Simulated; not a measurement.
# Ge6Sc10, r2SCAN: a self-consistent calculation at fixed positions

Program: an electronic-structure code (development build), plane waves with its own PAW datasets. The cell is a crystal's, with a point defect. It was generated, and needn't be a real material.

## Input

Lengths are in Å, energies in eV and positions fractional. Keys for the starting density, mixing and convergence are left out.

```yaml
crystal:
  lattice:
    - [3.94359, 7.069081, 0.022758]
    - [-4.101891, 7.160476, -0.000999]
    - [0.017834, 0.00943, 6.073744]
  atoms:
    - { symbol: Ge, position: [0.682733, 0.650527, 0.000741] }
    - { symbol: Sc, position: [0.332696, 0.332066, 0.518047] }
    - { symbol: Sc, position: [0.322054, 0.335952, 0.987145] }
    - { symbol: Sc, position: [0.67283, 0.657557, 0.484695] }
    - { symbol: Sc, position: [0.242694, 0.750099, 0.253389] }
    - { symbol: Sc, position: [0.244497, 0.995668, 0.735575] }
    - { symbol: Sc, position: [0.995548, 0.242589, 0.269537] }
    - { symbol: Sc, position: [0.75988, 0.239683, 0.74436] }
    - { symbol: Sc, position: [0.76321, 0.99302, 0.23962] }
    - { symbol: Sc, position: [0.005471, 0.757339, 0.752544] }
    - { symbol: Sc, position: [0.604258, 0.398932, 0.249762] }
    - { symbol: Ge, position: [0.612337, 0.99005, 0.744784] }
    - { symbol: Ge, position: [0.008093, 0.606006, 0.251271] }
    - { symbol: Ge, position: [0.384755, 0.610776, 0.743538] }
    - { symbol: Ge, position: [0.392082, 0.987547, 0.248026] }
    - { symbol: Ge, position: [0.004539, 0.396221, 0.756899] }
kpoints:
  mp_grid: { grid: [3, 3, 3], shift: [0.0, 0.5, 0.0] }
magnetization:
  spin_polarized: false
scf:
  occupations: { method: methfessel_paxton, width: 0.185 }
  lower_state_search: "off"
hamiltonian:
  pseudopotentials: { kind: paw }
  xc: r2scan
basis:
  ecutwfc: 500
```

## Result

- Free energy: -47231.3044 eV per cell, -2951.9565 eV per atom (its zero depends on the PAW datasets)
- Energy extrapolated to zero smearing: -47231.3052 eV per cell
- Valence electrons: 194
- k-points at the start of the run: 14
- Spin: not polarised

Electrons near each atom are the smooth valence density's integral over a sphere (radii in Å: Ge 1.40, Sc 1.40). The spheres may overlap, only waves up to 11 Å⁻¹ are summed, and the values aren't ionic charges.

| Atom | Electrons |
|---|---|
| Ge 1 | 12.73 |
| Sc 2 | 9.51 |
| Sc 3 | 9.52 |
| Sc 4 | 9.49 |
| Sc 5 | 9.45 |
| Sc 6 | 9.35 |
| Sc 7 | 9.41 |
| Sc 8 | 9.37 |
| Sc 9 | 9.37 |
| Sc 10 | 9.40 |
| Sc 11 | 9.70 |
| Ge 12 | 12.98 |
| Ge 13 | 13.05 |
| Ge 14 | 13.08 |
| Ge 15 | 12.97 |
| Ge 16 | 13.05 |

Long-wave Fourier components of the smooth valence density, as its integral over the cell times exp(-iG·r), in electrons:

| h k l | d, Å | Re | Im |
|---|---|---|---|
| 1 1 0 | 7.113 | -16.9 | -2.67 |
| 0 1 0 | 7.071 | -14.1 | 6.91 |
| 1 0 0 | 6.936 | -8.71 | -0.29 |
| 0 0 1 | 6.074 | 1.17 | 4.04 |
| 1 1 1 | 4.626 | -6.14 | 0.46 |
| 0 1 -1 | 4.615 | -7.29 | 5.35 |
| 1 1 -1 | 4.612 | -0.52 | -2.85 |
| 0 1 1 | 4.599 | 1.45 | 1.01 |
| 1 0 1 | 4.584 | -0.07 | 1.55 |
| 1 0 -1 | 4.554 | -0.66 | 6.56 |
| 1 2 0 | 4.126 | -6.85 | 2.25 |
| 2 1 0 | 4.045 | -5.73 | -1.05 |
| 1 -1 0 | 4.022 | -11.4 | 3.92 |
| 2 2 0 | 3.557 | -3.31 | 3.14 |

This state isn't known to be the ground state.
